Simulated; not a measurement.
# ZnPr, a composed functional: a self-consistent calculation at fixed positions

Program: an electronic-structure code (development build), plane waves with its own PAW datasets. The cell is strained, with displaced atoms. It was generated, and needn't be a real material.

## Input

Lengths are in Å, energies in eV and positions fractional. Keys for the starting density, mixing and convergence are left out.

```yaml
crystal:
  lattice:
    - [3.791844, 0.058265, 0.013605]
    - [0.058265, 3.571377, 0.058974]
    - [0.013605, 0.058974, 3.66902]
  atoms:
    - { symbol: Zn, position: [0.472637, 0.485482, 0.530536] }
    - { symbol: Pr, position: [0.974736, 0.014508, 0.990551] }
kpoints:
  mp_grid: { grid: [5, 5, 5], shift: [0.0, 0.5, 0.5] }
magnetization:
  spin_polarized: false
scf:
  occupations: { method: fermi_dirac }
  lower_state_search: standard
hamiltonian:
  pseudopotentials: { kind: paw }
  xc: { exchange: r2scan, correlation: pbesol }
basis:
  ecutwfc: 500
```

## Result

- Free energy: -10288.6221 eV per cell, -5144.3110 eV per atom (its zero depends on the PAW datasets)
- Energy extrapolated to zero smearing: -10288.4839 eV per cell
- Valence electrons: 25
- k-points at the start of the run: 63
- Spin: not polarised

Electrons near each atom are the smooth valence density's integral over a sphere (radii in Å: Zn 1.40, Pr 1.40). The spheres may overlap, only waves up to 11 Å⁻¹ are summed, and the values aren't ionic charges.

| Atom | Electrons |
|---|---|
| Zn 1 | 11.25 |
| Pr 2 | 10.42 |

Long-wave Fourier components of the smooth valence density, as its integral over the cell times exp(-iG·r), in electrons:

| h k l | d, Å | Re | Im |
|---|---|---|---|
| 1 0 0 | 3.790 | -2.12 | -0.47 |
| 0 0 1 | 3.667 | -2.13 | 2.24 |
| 0 1 0 | 3.569 | -2.39 | -1.49 |
| 1 0 1 | 2.644 | 12.3 | 0.82 |
| 1 1 0 | 2.640 | 12.1 | 2.35 |
| 1 0 -1 | 2.627 | 11.7 | 3.22 |
| 0 1 1 | 2.600 | 12.1 | -0.92 |
| 1 -1 0 | 2.558 | 11.8 | 1.67 |
| 0 1 -1 | 2.517 | 11.4 | 1.50 |
| 1 1 1 | 2.172 | -3.59 | -0.08 |
| 1 -1 -1 | 2.117 | -3.46 | -1.22 |
| 1 1 -1 | 2.114 | -2.97 | -2.89 |
| 1 -1 1 | 2.080 | -3.78 | 1.59 |
| 2 0 0 | 1.895 | 7.69 | 2.70 |

This state isn't known to be the ground state.
